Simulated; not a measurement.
# S4Nb2Sn2, r2SCAN with spin-orbit coupling: a self-consistent calculation at fixed positions

Program: an electronic-structure code (development build), plane waves with its own PAW datasets. The cell is strained, with displaced atoms. It was generated, and needn't be a real material.

## Input

Lengths are in Å, energies in eV and positions fractional. Keys for the starting density, mixing and convergence are left out.

```yaml
crystal:
  lattice:
    - [3.275378, 0.010967, 0.045128]
    - [-1.628191, 2.825853, -0.099546]
    - [0.23582, -0.464511, 17.72488]
  atoms:
    - { symbol: S, position: [0.00214, 0.996835, 0.160242] }
    - { symbol: S, position: [0.000465, 0.98919, 0.660207] }
    - { symbol: S, position: [0.997049, 0.002523, 0.339228] }
    - { symbol: S, position: [0.016987, 0.015789, 0.842584] }
    - { symbol: Nb, position: [0.338717, 0.652994, 0.248929], spin: 1, spin_axis: [0.0133, -0.0262, 0.99957] }
    - { symbol: Nb, position: [0.676051, 0.340018, 0.749334], spin: 1, spin_axis: [0.0133, -0.0262, 0.99957] }
    - { symbol: Sn, position: [0.981355, 0.99442, 0.00188] }
    - { symbol: Sn, position: [0.010618, 0.001608, 0.495804] }
kpoints:
  mp_grid: { grid: [6, 6, 1], shift: [0.0, 0.5, 0.0] }
magnetization:
  noncollinear: true
  spin_orbit: true
scf:
  occupations: { method: gaussian, width: 0.0171 }
hamiltonian:
  pseudopotentials: { kind: paw_fr }
  xc: r2scan
basis:
  ecutwfc: 500
```

## Result

- Free energy: -24802.9676 eV per cell, -3100.3710 eV per atom (its zero depends on the PAW datasets)
- Energy extrapolated to zero smearing: -24802.9674 eV per cell
- Valence electrons: 78
- k-points at the start of the run: 36
- Spin: spinor wavefunctions
- Total spin moment of the cell: about (0.0, 0.0, 0.0) μB

Electrons near each atom are the smooth valence density's integral over a sphere (radii in Å: S 1.32, Nb 1.40, Sn 1.40). The spheres may overlap, only waves up to 11 Å⁻¹ are summed, and the values aren't ionic charges. The spin moments are the program's own, under a smooth weight round each atom that overlaps its neighbours', so an atom can show some of a neighbour's spin and they needn't add up to the total.

| Atom | Electrons | Spin moment (x, y, z), μB |
|---|---|---|
| S 1 | 5.57 | 0.00, 0.00, 0.00 |
| S 2 | 5.53 | 0.00, 0.00, 0.00 |
| S 3 | 5.54 | 0.00, 0.00, 0.00 |
| S 4 | 5.48 | 0.00, 0.00, 0.00 |
| Nb 5 | 11.55 | 0.00, 0.00, 0.01 |
| Nb 6 | 11.49 | 0.00, 0.00, 0.01 |
| Sn 7 | 12.09 | 0.00, 0.00, 0.00 |
| Sn 8 | 12.08 | 0.00, 0.00, 0.00 |

Long-wave Fourier components of the smooth valence density, as the integral over the cell of the density times exp(-iG·r), in electrons:

| h k l | d, Å | Re | Im |
|---|---|---|---|
| 0 0 1 | 17.701 | 0.14 | -0.59 |
| 0 0 2 | 8.850 | -7.22 | 0.18 |
| 0 0 3 | 5.900 | -0.01 | -1.03 |
| 0 0 4 | 4.425 | 29.0 | 1.17 |
| 0 0 5 | 3.540 | -0.18 | -1.88 |
| 0 0 6 | 2.950 | 12.8 | 0.04 |
| 1 0 0 | 2.844 | 18.6 | 0.42 |
| 0 1 0 | 2.828 | 17.8 | -0.02 |
| 1 -1 0 | 2.824 | 18.9 | 0.41 |
| 0 1 -1 | 2.816 | -10.5 | 0.34 |
| 1 -1 1 | 2.811 | 11.3 | 0.03 |
| 1 0 -1 | 2.809 | 10.7 | 0.98 |
| 1 0 1 | 2.806 | -10.7 | 1.34 |
| 0 1 1 | 2.770 | 10.3 | 0.13 |

This state isn't known to be the ground state.
